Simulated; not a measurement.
# Cs2Br2F8, a composed functional: a self-consistent calculation at fixed positions

Program: an electronic-structure code (development build), plane waves with its own PAW datasets. The cell matches entry 1557209 of the Crystallography Open Database, at 1.037 times its volume per atom.

## Input

Lengths are in Å, energies in eV and positions fractional. Keys for the starting density, mixing and convergence are left out.

```yaml
crystal:
  lattice:
    - [0.0, 6.871122, 0.0]
    - [5.574121, 0.0, 0.0]
    - [2.78706, 3.435561, -6.202734]
  atoms:
    - { symbol: Cs, position: [0.21714, 0.21714, 0.56572] }
    - { symbol: Cs, position: [0.78286, 0.78286, 0.43428] }
    - { symbol: Br, position: [0.5, 0.0, 0.0] }
    - { symbol: Br, position: [0.0, 0.5, 0.0] }
    - { symbol: F, position: [0.34482, 0.84482, 0.31036] }
    - { symbol: F, position: [0.65518, 0.15518, 0.68964] }
    - { symbol: F, position: [0.30439, 0.611, 0.778] }
    - { symbol: F, position: [0.91761, 0.611, 0.778] }
    - { symbol: F, position: [0.69561, 0.389, 0.222] }
    - { symbol: F, position: [0.08239, 0.389, 0.222] }
    - { symbol: F, position: [0.7777, 0.0, 0.0] }
    - { symbol: F, position: [0.2223, 0.0, 0.0] }
kpoints:
  mp_grid: { grid: [3, 4, 3], shift: [0.0, 0.5, 0.0] }
magnetization:
  spin_polarized: false
scf:
  occupations: { method: fermi_dirac }
  lower_state_search: "off"
hamiltonian:
  pseudopotentials: { kind: paw }
  xc: { exchange: { rpbe: 0.27, rpw86: 0.73 }, correlation: pbe }
basis:
  ecutwfc: 420
```

## Result

- Free energy: -23556.1645 eV per cell, -1963.0137 eV per atom (its zero depends on the PAW datasets)
- Energy extrapolated to zero smearing: -23556.1645 eV per cell
- Valence electrons: 88
- k-points at the start of the run: 12
- Spin: not polarised

Electrons near each atom are the smooth valence density's integral over a sphere (radii in Å: Cs 1.40, Br 1.40, F 0.96). The spheres may overlap, only waves up to 11 Å⁻¹ are summed, and the values aren't ionic charges.

| Atom | Electrons |
|---|---|
| Cs 1 | 6.68 |
| Cs 2 | 6.68 |
| Br 3 | 6.52 |
| Br 4 | 6.55 |
| F 5 | 6.66 |
| F 6 | 6.66 |
| F 7 | 6.67 |
| F 8 | 6.67 |
| F 9 | 6.67 |
| F 10 | 6.67 |
| F 11 | 6.67 |
| F 12 | 6.67 |

Long-wave Fourier components of the smooth valence density, as its integral over the cell times exp(-iG·r), in electrons:

| h k l | d, Å | Re | Im |
|---|---|---|---|
| 0 0 1 | 6.203 | 11.6 | 0.00 |
| 1 0 0 | 6.011 | 4.61 | 0.00 |
| 1 0 1 | 6.011 | 4.61 | 0.00 |
| 0 1 0 | 5.084 | 2.75 | 0.00 |
| 0 1 1 | 5.084 | 2.75 | 0.00 |
| 1 1 1 | 4.329 | -17.1 | 0.00 |
| 1 -1 0 | 4.329 | -17.1 | 0.00 |
| 1 1 0 | 3.550 | -8.89 | 0.00 |
| 1 1 2 | 3.550 | -8.89 | 0.00 |
| 1 -1 1 | 3.550 | -8.89 | 0.00 |
| 1 -1 -1 | 3.550 | -8.89 | 0.00 |
| 1 0 2 | 3.543 | 4.80 | 0.00 |
| 1 0 -1 | 3.543 | 4.80 | 0.00 |
| 2 0 1 | 3.436 | -2.81 | 0.00 |

This state isn't known to be the ground state.
